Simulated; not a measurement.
# Cl2B2N2H10, PBE: a self-consistent calculation at fixed positions

Program: an electronic-structure code (development build), plane waves with its own PAW datasets. The cell is strained, with displaced atoms. It was generated, and needn't be a real material.

## Input

Lengths are in Å, energies in eV and positions fractional. Keys for the starting density, mixing and convergence are left out.

```yaml
crystal:
  lattice:
    - [3.497727, 3.019854, -0.044532]
    - [3.404228, -2.914045, 0.006646]
    - [0.046864, 0.07164, -8.310483]
  atoms:
    - { symbol: Cl, position: [0.632814, 0.341055, 0.15867] }
    - { symbol: Cl, position: [0.369028, 0.657598, 0.662918] }
    - { symbol: B, position: [0.848232, 0.15146, 0.97541] }
    - { symbol: B, position: [0.129805, 0.835539, 0.471599] }
    - { symbol: "N", position: [0.101545, 0.891792, 0.052667] }
    - { symbol: "N", position: [0.901185, 0.127784, 0.536828] }
    - { symbol: H, position: [0.983736, 0.32722, 0.91436] }
    - { symbol: H, position: [0.035195, 0.674557, 0.410636] }
    - { symbol: H, position: [0.667312, 0.035201, 0.918291] }
    - { symbol: H, position: [0.309299, 0.953343, 0.415254] }
    - { symbol: H, position: [0.209844, 0.754616, 0.944112] }
    - { symbol: H, position: [0.775541, 0.234739, 0.452306] }
    - { symbol: H, position: [0.99029, 0.736317, 0.111126] }
    - { symbol: H, position: [0.013675, 0.246192, 0.612505] }
    - { symbol: H, position: [0.264396, 0.981088, 0.105294] }
    - { symbol: H, position: [0.741103, 0.022238, 0.608037] }
kpoints:
  mp_grid: { grid: [4, 4, 2], shift: [0.5, 0.0, 0.0] }
magnetization:
  spin_polarized: false
scf:
  occupations: { method: fermi_dirac }
  lower_state_search: "off"
hamiltonian:
  pseudopotentials: { kind: paw }
  xc: pbe
basis:
  ecutwfc: 420
```

## Result

- Free energy: -3403.5476 eV per cell, -212.7217 eV per atom (its zero depends on the PAW datasets)
- Energy extrapolated to zero smearing: -3403.5476 eV per cell
- Valence electrons: 40
- k-points at the start of the run: 16
- Spin: not polarised

Electrons near each atom are the smooth valence density's integral over a sphere (radii in Å: Cl 1.28, B 1.15, N 1.02, H 0.66). The spheres may overlap, only waves up to 11 Å⁻¹ are summed, and the values aren't ionic charges.

| Atom | Electrons |
|---|---|
| Cl 1 | 6.30 |
| Cl 2 | 6.23 |
| B 3 | 3.52 |
| B 4 | 3.64 |
| N 5 | 5.43 |
| N 6 | 5.52 |
| H 7 | 0.81 |
| H 8 | 0.94 |
| H 9 | 0.83 |
| H 10 | 0.86 |
| H 11 | 0.73 |
| H 12 | 0.98 |
| H 13 | 0.90 |
| H 14 | 0.93 |
| H 15 | 0.95 |
| H 16 | 0.81 |

Long-wave Fourier components of the smooth valence density, as its integral over the cell times exp(-iG·r), in electrons:

| h k l | d, Å | Re | Im |
|---|---|---|---|
| 0 0 1 | 8.309 | 0.05 | -0.40 |
| 1 0 0 | 4.568 | 4.98 | -0.01 |
| 0 1 0 | 4.430 | 5.13 | -0.24 |
| 0 0 2 | 4.155 | 9.50 | -10.7 |
| 1 0 1 | 4.037 | 2.46 | 0.97 |
| 1 0 -1 | 3.969 | -3.21 | 1.84 |
| 0 1 -1 | 3.919 | 3.31 | -0.94 |
| 0 1 1 | 3.900 | -2.82 | -1.73 |
| 1 1 0 | 3.450 | 19.3 | -0.12 |
| 1 1 1 | 3.198 | 1.05 | 0.97 |
| 1 1 -1 | 3.174 | -1.47 | 1.73 |
| 1 0 2 | 3.105 | 9.24 | 2.49 |
| 1 0 -2 | 3.043 | 9.22 | -1.58 |
| 0 1 -2 | 3.039 | 8.13 | -1.66 |

This state isn't known to be the ground state.
